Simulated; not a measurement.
# V2ZrSi2, PBE: a self-consistent calculation at fixed positions

Program: an electronic-structure code (development build), plane waves with its own PAW datasets. The cell is a crystal's, with a point defect. It was generated, and needn't be a real material.

## Input

Lengths are in Å, energies in eV and positions fractional. Keys for the starting density, mixing and convergence are left out.

```yaml
crystal:
  lattice:
    - [3.753059, -0.07278, 0.127718]
    - [-0.07278, 3.875329, 0.072013]
    - [0.249284, 0.140557, 6.841022]
  atoms:
    - { symbol: V, position: [0.010495, 0.02946, 0.012642] }
    - { symbol: V, position: [0.523553, 0.48333, 0.018815] }
    - { symbol: Zr, position: [0.535298, 0.945599, 0.642305] }
    - { symbol: Si, position: [0.472101, 0.992856, 0.250751] }
    - { symbol: Si, position: [0.001352, 0.486585, 0.749126] }
kpoints:
  mp_grid: { grid: [5, 5, 3], shift: [0.5, 0.0, 0.5] }
magnetization:
  spin_polarized: false
scf:
  occupations: { method: fermi_dirac }
  lower_state_search: "off"
hamiltonian:
  pseudopotentials: { kind: paw }
  xc: pbe
basis:
  ecutwfc: 420
```

## Result

- Free energy: -11280.0644 eV per cell, -2256.0129 eV per atom (its zero depends on the PAW datasets)
- Energy extrapolated to zero smearing: -11279.9763 eV per cell
- Valence electrons: 46
- k-points at the start of the run: 38
- Spin: not polarised

Electrons near each atom are the smooth valence density's integral over a sphere (radii in Å: V 1.40, Zr 1.40, Si 1.40). The spheres may overlap, only waves up to 11 Å⁻¹ are summed, and the values aren't ionic charges.

| Atom | Electrons |
|---|---|
| V 1 | 12.31 |
| V 2 | 12.30 |
| Zr 3 | 9.99 |
| Si 4 | 3.45 |
| Si 5 | 3.60 |

Long-wave Fourier components of the smooth valence density, as its integral over the cell times exp(-iG·r), in electrons:

| h k l | d, Å | Re | Im |
|---|---|---|---|
| 0 0 1 | 6.824 | 17.0 | 5.61 |
| 0 1 0 | 3.871 | 6.94 | -0.39 |
| 1 0 0 | 3.744 | -7.00 | 2.07 |
| 0 1 1 | 3.428 | -5.87 | -1.77 |
| 0 0 2 | 3.412 | 13.2 | -10.0 |
| 1 0 1 | 3.386 | 2.83 | -2.01 |
| 0 1 -1 | 3.309 | -2.00 | -6.41 |
| 1 0 -1 | 3.188 | 5.08 | 1.86 |
| 1 -1 0 | 2.747 | 8.99 | 1.75 |
| 1 1 0 | 2.638 | 8.28 | -3.02 |
| 1 0 2 | 2.617 | 2.36 | 5.68 |
| 0 1 2 | 2.614 | 0.29 | -6.56 |
| 1 -1 1 | 2.569 | 14.6 | -7.06 |
| 1 1 1 | 2.528 | 17.3 | -6.73 |

This state isn't known to be the ground state.
